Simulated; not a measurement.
# Si4Ce4Ir4, r2SCAN: a self-consistent calculation at fixed positions

Program: an electronic-structure code (development build), plane waves with its own PAW datasets. The cell matches entry 1535241 of the Crystallography Open Database, at 0.992 times its volume per atom.

## Input

Lengths are in Å, energies in eV and positions fractional. Keys for the starting density, mixing and convergence are left out.

```yaml
crystal:
  lattice:
    - [6.27440594, 0.0, 0.0]
    - [0.0, 6.27440594, 0.0]
    - [0.0, 0.0, 6.27440594]
  atoms:
    - { symbol: Si, position: [0.9089, 0.9089, 0.9089] }
    - { symbol: Si, position: [0.5911, 0.0911, 0.4089] }
    - { symbol: Si, position: [0.4089, 0.5911, 0.0911] }
    - { symbol: Si, position: [0.0911, 0.4089, 0.5911] }
    - { symbol: Ce, position: [0.6183, 0.6183, 0.6183] }
    - { symbol: Ce, position: [0.8817, 0.3817, 0.1183] }
    - { symbol: Ce, position: [0.1183, 0.8817, 0.3817] }
    - { symbol: Ce, position: [0.3817, 0.1183, 0.8817] }
    - { symbol: Ir, position: [0.32816, 0.32816, 0.32816] }
    - { symbol: Ir, position: [0.17184, 0.67184, 0.82816] }
    - { symbol: Ir, position: [0.82816, 0.17184, 0.67184] }
    - { symbol: Ir, position: [0.67184, 0.82816, 0.17184] }
kpoints:
  mp_grid: { grid: [3, 3, 3], shift: [0.0, 0.0, 0.0] }
magnetization:
  spin_polarized: false
scf:
  occupations: { method: fermi_dirac }
  lower_state_search: standard
hamiltonian:
  pseudopotentials: { kind: paw }
  xc: r2scan
basis:
  ecutwfc: 500
```

## Result

- Free energy: -76721.6416 eV per cell, -6393.4701 eV per atom (its zero depends on the PAW datasets)
- Energy extrapolated to zero smearing: -76721.2717 eV per cell
- Valence electrons: 132
- k-points at the start of the run: 4
- Spin: not polarised

Electrons near each atom are the smooth valence density's integral over a sphere (radii in Å: Si 1.40, Ce 1.40, Ir 1.40). The spheres may overlap, only waves up to 11 Å⁻¹ are summed, and the values aren't ionic charges.

| Atom | Electrons |
|---|---|
| Si 1 | 4.12 |
| Si 2 | 4.12 |
| Si 3 | 4.12 |
| Si 4 | 4.12 |
| Ce 5 | 9.27 |
| Ce 6 | 9.27 |
| Ce 7 | 9.27 |
| Ce 8 | 9.27 |
| Ir 9 | 16.40 |
| Ir 10 | 16.40 |
| Ir 11 | 16.40 |
| Ir 12 | 16.40 |

Long-wave Fourier components of the smooth valence density, as its integral over the cell times exp(-iG·r), in electrons:

| h k l | d, Å | Re | Im |
|---|---|---|---|
| 0 1 1 | 4.437 | 0.00 | 11.5 |
| 0 1 -1 | 4.437 | 0.00 | 11.5 |
| 1 0 1 | 4.437 | 0.00 | 11.5 |
| 1 0 -1 | 4.437 | 0.00 | -11.5 |
| 1 1 0 | 4.437 | 0.00 | 11.5 |
| 1 -1 0 | 4.437 | 0.00 | 11.5 |
| 1 1 1 | 3.623 | -10.3 | 23.8 |
| 1 1 -1 | 3.623 | -10.3 | -23.8 |
| 1 -1 1 | 3.623 | -10.3 | -23.8 |
| 1 -1 -1 | 3.623 | -10.3 | 23.8 |
| 0 0 2 | 3.137 | -19.6 | 0.00 |
| 0 2 0 | 3.137 | -19.6 | 0.00 |
| 2 0 0 | 3.137 | -19.6 | 0.00 |
| 0 1 2 | 2.806 | 0.00 | -0.12 |

This state isn't known to be the ground state.
